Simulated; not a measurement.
# Mn2Cl4, LDA: a self-consistent calculation at fixed positions

Program: an electronic-structure code (development build), plane waves with its own PAW datasets. The cell is a known structure type with other elements put in, at an estimated volume. It was generated, and needn't be a real material.

## Input

Lengths are in Å, energies in eV and positions fractional. Keys for the starting density, mixing and convergence are left out.

```yaml
crystal:
  lattice:
    - [6.019764, 0.0, 0.0]
    - [0.0, 6.674743, 0.0]
    - [0.0, 0.0, 3.51472]
  symmetry: { detect: false, time_reversal: true }
  atoms:
    - { symbol: Mn, position: [0.0, 0.0, 0.0], spin: 4.5 }
    - { symbol: Mn, position: [0.5, 0.5, 0.5], spin: 4.5 }
    - { symbol: Cl, position: [0.278, 0.362, 0.0] }
    - { symbol: Cl, position: [0.722, 0.638, 0.0] }
    - { symbol: Cl, position: [0.778, 0.138, 0.5] }
    - { symbol: Cl, position: [0.222, 0.862, 0.5] }
kpoints:
  mp_grid: { grid: [3, 3, 5], shift: [0.5, 0.0, 0.5] }
magnetization:
  spin_polarized: true
  magnetic_field: -4.59
scf:
  occupations: { method: fermi_dirac }
  lower_state_search: standard
hamiltonian:
  pseudopotentials: { kind: paw }
  xc: lda
basis:
  ecutwfc: 420
```

## Result

- Free energy: -11863.3709 eV per cell, -1977.2285 eV per atom (its zero depends on the PAW datasets)
- Energy extrapolated to zero smearing: -11863.3694 eV per cell
- Valence electrons: 58
- k-points at the start of the run: 23
- Spin: collinear
- Total spin moment of the cell: about 0.0 μB

Electrons near each atom are the smooth valence density's integral over a sphere (radii in Å: Mn 1.40, Cl 1.28). The spheres may overlap, only waves up to 11 Å⁻¹ are summed, and the values aren't ionic charges. The spin moments are the program's own, from other spheres that don't overlap.

| Atom | Electrons | Spin moment, μB |
|---|---|---|
| Mn 1 | 14.06 | -4.16 |
| Mn 2 | 14.06 | 4.16 |
| Cl 3 | 6.23 | 0.07 |
| Cl 4 | 6.23 | 0.07 |
| Cl 5 | 6.23 | -0.07 |
| Cl 6 | 6.23 | -0.07 |

Long-wave Fourier components of the smooth valence density, as its integral over the cell times exp(-iG·r), in electrons:

| h k l | d, Å | Re | Im |
|---|---|---|---|
| 1 1 0 | 4.470 | 26.8 | 0.00 |
| 1 -1 0 | 4.470 | 26.8 | 0.00 |
| 0 2 0 | 3.337 | 19.3 | 0.00 |
| 0 1 1 | 3.110 | 11.4 | 0.00 |
| 0 1 -1 | 3.110 | 11.4 | 0.00 |
| 1 0 1 | 3.035 | 18.1 | 0.00 |
| 1 0 -1 | 3.035 | 18.1 | 0.00 |
| 2 0 0 | 3.010 | 7.61 | 0.00 |
| 1 2 0 | 2.919 | 13.0 | 0.00 |
| 1 -2 0 | 2.919 | -13.0 | 0.00 |
| 1 1 1 | 2.763 | -9.17 | 0.00 |
| 1 1 -1 | 2.763 | -9.17 | 0.00 |
| 1 -1 1 | 2.763 | 9.17 | 0.00 |
| 1 -1 -1 | 2.763 | 9.17 | 0.00 |

This state isn't known to be the ground state.
